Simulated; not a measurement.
# Gd2As2, PBE +U: a self-consistent calculation at fixed positions

Program: an electronic-structure code (development build), plane waves with its own PAW datasets. The cell matches entry 9008637 of the Crystallography Open Database, at 1.034 times its volume per atom.

## Input

Lengths are in Å, energies in eV and positions fractional. Keys for the starting density, mixing and convergence are left out.

```yaml
crystal:
  lattice:
    - [0.0, 2.96031595, 2.96031595]
    - [5.9206319, 0.0, 5.9206319]
    - [2.96031595, 2.96031595, 0.0]
  atoms:
    - { symbol: Gd, position: [0.0, 0.0, 0.0], spin: 7.0 }
    - { symbol: Gd, position: [0.0, 0.5, 0.0], spin: -7.0 }
    - { symbol: As, position: [0.5, 0.25, 0.5] }
    - { symbol: As, position: [0.5, 0.75, 0.5] }
kpoints:
  mp_grid: { grid: [5, 3, 5], shift: [0.0, 0.5, 0.0] }
magnetization:
  spin_polarized: true
scf:
  occupations: { method: cold, width: 0.0631 }
hamiltonian:
  pseudopotentials: { kind: paw }
  xc: pbe
  hubbard:
    projectors: all-electron-ortho-atomic
    sites: [{ species: Gd, l: f, u_eff: 3.03 }]
basis:
  ecutwfc: 420
```

## Result

- Free energy: -28382.5746 eV per cell, -7095.6436 eV per atom (its zero depends on the PAW datasets)
- Energy extrapolated to zero smearing: -28382.5749 eV per cell
- Valence electrons: 66
- k-points at the start of the run: 24
- Spin: collinear
- Total spin moment of the cell: about 0.0 μB

Electrons near each atom are the smooth valence density's integral over a sphere (radii in Å: Gd 1.40, As 1.40). The spheres may overlap, only waves up to 11 Å⁻¹ are summed, and the values aren't ionic charges. The spin moments are the program's own, from other spheres that don't overlap.

| Atom | Electrons | Spin moment, μB |
|---|---|---|
| Gd 1 | 15.62 | 7.02 |
| Gd 2 | 15.62 | -7.02 |
| As 3 | 14.23 | 0.00 |
| As 4 | 14.23 | 0.00 |

Long-wave Fourier components of the smooth valence density, as its integral over the cell times exp(-iG·r), in electrons:

| h k l | d, Å | Re | Im |
|---|---|---|---|
| 0 0 1 | 3.418 | 0.99 | 0.00 |
| 0 2 0 | 3.418 | 1.01 | 0.00 |
| 1 0 0 | 3.418 | 0.99 | 0.00 |
| 1 2 1 | 3.418 | 0.99 | 0.00 |
| 0 2 1 | 2.960 | 40.5 | 0.00 |
| 1 0 1 | 2.960 | 40.5 | 0.00 |
| 1 2 0 | 2.960 | 40.5 | 0.00 |
| 0 2 -1 | 2.093 | 28.8 | 0.00 |
| 1 0 -1 | 2.093 | 28.8 | 0.00 |
| 1 2 2 | 2.093 | 28.8 | 0.00 |
| 1 4 1 | 2.093 | 28.8 | 0.00 |
| 1 -2 0 | 2.093 | 28.8 | 0.00 |
| 2 2 1 | 2.093 | 28.8 | 0.00 |
| 1 2 -1 | 1.785 | -1.76 | 0.00 |

This state isn't known to be the ground state.
